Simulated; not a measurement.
# Ti4Ca2O8, PBE: a self-consistent calculation at fixed positions

Program: an electronic-structure code (development build), plane waves with its own PAW datasets. The cell is disordered. It was generated, and needn't be a real material.

## Input

Lengths are in Å, energies in eV and positions fractional. Keys for the starting density, mixing and convergence are left out.

```yaml
crystal:
  lattice:
    - [5.518797, 0.433704, 0.63732]
    - [-0.404744, 5.282659, 0.419071]
    - [0.208971, 0.056708, 5.570434]
  atoms:
    - { symbol: Ti, position: [0.422723, 0.248447, 0.635704] }
    - { symbol: Ti, position: [0.894266, 0.075022, 0.945979] }
    - { symbol: Ti, position: [0.339304, 0.522505, 0.218015] }
    - { symbol: Ti, position: [0.446565, 0.017326, 0.214689] }
    - { symbol: Ca, position: [0.627483, 0.758399, 0.61868] }
    - { symbol: Ca, position: [0.068584, 0.596584, 0.822009] }
    - { symbol: O, position: [0.96816, 0.469984, 0.466713] }
    - { symbol: O, position: [0.027415, 0.774995, 0.20478] }
    - { symbol: O, position: [0.989591, 0.168284, 0.443889] }
    - { symbol: O, position: [0.775593, 0.367023, 0.698065] }
    - { symbol: O, position: [0.145678, 0.815508, 0.44744] }
    - { symbol: O, position: [0.704385, 0.692243, 0.137617] }
    - { symbol: O, position: [0.225681, 0.24549, 0.999242] }
    - { symbol: O, position: [0.688644, 0.455133, 0.347973] }
kpoints:
  mp_grid: { grid: [3, 4, 4], shift: [0.0, 0.5, 0.0] }
magnetization:
  spin_polarized: false
scf:
  occupations: { method: fermi_dirac }
  lower_state_search: "off"
hamiltonian:
  pseudopotentials: { kind: paw }
  xc: pbe
basis:
  ecutwfc: 420
```

## Result

- Free energy: -18156.9539 eV per cell, -1296.9253 eV per atom (its zero depends on the PAW datasets)
- Energy extrapolated to zero smearing: -18156.7673 eV per cell
- Valence electrons: 116
- k-points at the start of the run: 24
- Spin: not polarised

Electrons near each atom are the smooth valence density's integral over a sphere (radii in Å: Ti 1.40, Ca 1.40, O 0.95). The spheres may overlap, only waves up to 11 Å⁻¹ are summed, and the values aren't ionic charges.

| Atom | Electrons |
|---|---|
| Ti 1 | 11.03 |
| Ti 2 | 10.91 |
| Ti 3 | 11.17 |
| Ti 4 | 11.04 |
| Ca 5 | 8.77 |
| Ca 6 | 8.97 |
| O 7 | 5.63 |
| O 8 | 5.60 |
| O 9 | 5.45 |
| O 10 | 5.70 |
| O 11 | 5.58 |
| O 12 | 5.58 |
| O 13 | 5.70 |
| O 14 | 5.62 |

Long-wave Fourier components of the smooth valence density, as its integral over the cell times exp(-iG·r), in electrons:

| h k l | d, Å | Re | Im |
|---|---|---|---|
| 1 0 0 | 5.507 | 3.40 | -1.50 |
| 0 0 1 | 5.490 | -5.27 | -9.42 |
| 0 1 0 | 5.295 | -7.34 | -3.00 |
| 1 0 1 | 4.222 | -3.71 | 3.58 |
| 0 1 1 | 3.985 | 18.8 | -0.54 |
| 1 -1 0 | 3.821 | 2.19 | -4.27 |
| 1 1 0 | 3.813 | -5.14 | 3.55 |
| 0 1 -1 | 3.658 | -2.04 | 2.19 |
| 1 0 -1 | 3.623 | 12.7 | -8.85 |
| 1 1 1 | 3.409 | -3.02 | 5.70 |
| 1 -1 1 | 3.203 | 5.88 | 8.93 |
| 1 -1 -1 | 3.074 | 8.48 | 11.9 |
| 1 1 -1 | 2.913 | 1.27 | 11.1 |
| 2 0 0 | 2.754 | 7.43 | 4.95 |

This state isn't known to be the ground state.
